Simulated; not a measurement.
# ZnGaCuS4, HSE06: a self-consistent calculation at fixed positions

Program: an electronic-structure code (development build), plane waves with its own PAW datasets. The cell is a crystal's, with a point defect. It was generated, and needn't be a real material.

## Input

Lengths are in Å, energies in eV and positions fractional. Keys for the starting density, mixing and convergence are left out.

```yaml
crystal:
  lattice:
    - [-0.113577, 5.540779, -0.046417]
    - [5.420268, -0.113577, 0.115043]
    - [2.539782, 2.759422, -5.322183]
  atoms:
    - { symbol: Zn, position: [0.744024, 0.27076, 0.486136] }
    - { symbol: Ga, position: [0.037299, 0.013607, 0.966907] }
    - { symbol: Cu, position: [0.511669, 0.509064, 0.005444] }
    - { symbol: S, position: [0.649638, 0.615835, 0.246554] }
    - { symbol: S, position: [0.381251, 0.888413, 0.741129] }
    - { symbol: S, position: [0.139737, 0.132142, 0.232867] }
    - { symbol: S, position: [0.882715, 0.34889, 0.741832] }
kpoints:
  mp_grid: { grid: [2, 2, 2], shift: [0, 0, 0] }
magnetization:
  spin_polarized: false
scf:
  occupations: { method: fermi_dirac }
hamiltonian:
  pseudopotentials: { kind: paw }
  xc: hse06
basis:
  ecutwfc: 420
```

## Result

The hybrid ran on the mesh above. Its free energy and density were then corrected to a 4×4×4 mesh, by adding the change that a PBE run showed between the two meshes.

- Free energy: -17338.4253 eV per cell, -2476.9179 eV per atom (its zero depends on the PAW datasets)
- Valence electrons: 68
- k-points at the start of the run: 8
- Spin: not polarised

Electrons near each atom are the smooth valence density's integral over a sphere (radii in Å: Zn 1.40, Ga 1.40, Cu 1.40, S 1.32). The spheres may overlap, only waves up to 11 Å⁻¹ are summed, and the values aren't ionic charges.

| Atom | Electrons |
|---|---|
| Zn 1 | 11.55 |
| Ga 2 | 12.23 |
| Cu 3 | 18.48 |
| S 4 | 5.33 |
| S 5 | 5.34 |
| S 6 | 5.25 |
| S 7 | 5.27 |

Long-wave Fourier components of the smooth valence density, as its integral over the cell times exp(-iG·r), in electrons:

| h k l | d, Å | Re | Im |
|---|---|---|---|
| 0 0 1 | 5.352 | 17.9 | 0.81 |
| 1 0 1 | 4.949 | -4.16 | -9.01 |
| 0 1 0 | 4.914 | -6.81 | -11.1 |
| 1 0 0 | 4.887 | -6.38 | 8.94 |
| 0 1 1 | 4.751 | -4.95 | 13.8 |
| 1 -1 0 | 3.952 | 16.6 | -3.74 |
| 1 1 1 | 3.794 | 16.0 | -2.96 |
| 1 -1 1 | 3.245 | 32.3 | -9.73 |
| 1 1 0 | 3.123 | 31.3 | -16.7 |
| 1 -1 -1 | 3.118 | 33.8 | 8.72 |
| 1 1 2 | 3.068 | 31.3 | 9.40 |
| 0 1 -1 | 3.038 | -4.26 | 5.00 |
| 1 0 2 | 3.021 | -7.80 | 11.5 |
| 1 0 -1 | 2.978 | -6.81 | -11.7 |

This state isn't known to be the ground state.
